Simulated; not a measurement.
# Se2CuNi2, PBE0: a self-consistent calculation at fixed positions

Program: an electronic-structure code (development build), plane waves with its own PAW datasets. The cell is a known structure type with other elements put in, at an estimated volume. It was generated, and needn't be a real material.

## Input

Lengths are in Å, energies in eV and positions fractional. Keys for the starting density, mixing and convergence are left out.

```yaml
crystal:
  lattice:
    - [0.0, 3.626448, 0.0]
    - [3.626448, 0.0, 0.0]
    - [1.813224, 1.813224, -6.255343]
  atoms:
    - { symbol: Se, position: [0.36, 0.36, 0.28] }
    - { symbol: Se, position: [0.64, 0.64, 0.72] }
    - { symbol: Cu, position: [0.0, 0.0, 0.0], spin: 1.0 }
    - { symbol: Ni, position: [0.75, 0.25, 0.5], spin: 2.0 }
    - { symbol: Ni, position: [0.25, 0.75, 0.5], spin: 2.0 }
kpoints:
  mp_grid: { grid: [5, 5, 3], shift: [0, 0, 0] }
magnetization:
  spin_polarized: true
scf:
  occupations: { method: fermi_dirac, width: 0.0475 }
hamiltonian:
  pseudopotentials: { kind: paw }
  xc: pbe0
basis:
  ecutwfc: 420
```

## Result

- Free energy: -29240.4278 eV per cell, -5848.0856 eV per atom (its zero depends on the PAW datasets)
- Energy extrapolated to zero smearing: -29240.4277 eV per cell
- Valence electrons: 87
- k-points at the start of the run: 24
- Spin: collinear
- Total spin moment of the cell: about 2.0 μB

Electrons near each atom are the smooth valence density's integral over a sphere (radii in Å: Se 1.40, Cu 1.40, Ni 1.38). The spheres may overlap, only waves up to 11 Å⁻¹ are summed, and the values aren't ionic charges. The spin moments are the program's own, from other spheres that don't overlap.

| Atom | Electrons | Spin moment, μB |
|---|---|---|
| Se 1 | 15.37 | 0.12 |
| Se 2 | 15.37 | 0.12 |
| Cu 3 | 17.93 | 0.02 |
| Ni 4 | 18.22 | 0.85 |
| Ni 5 | 18.22 | 0.85 |

Long-wave Fourier components of the smooth valence density, as its integral over the cell times exp(-iG·r), in electrons:

| h k l | d, Å | Re | Im |
|---|---|---|---|
| 0 0 1 | 6.255 | -21.2 | 0.00 |
| 0 1 0 | 3.483 | 0.37 | 0.00 |
| 0 1 1 | 3.483 | 0.37 | 0.00 |
| 1 0 0 | 3.483 | 0.37 | 0.00 |
| 1 0 1 | 3.483 | 0.37 | 0.00 |
| 0 0 2 | 3.128 | 21.9 | 0.00 |
| 0 1 2 | 2.736 | 31.8 | 0.00 |
| 0 1 -1 | 2.736 | 31.8 | 0.00 |
| 1 0 2 | 2.736 | 31.8 | 0.00 |
| 1 0 -1 | 2.736 | 31.8 | 0.00 |
| 1 1 1 | 2.564 | 7.90 | 0.00 |
| 1 -1 0 | 2.564 | 7.91 | 0.00 |
| 1 1 0 | 2.373 | 33.5 | 0.00 |
| 1 1 2 | 2.373 | 33.5 | 0.00 |

This state isn't known to be the ground state.
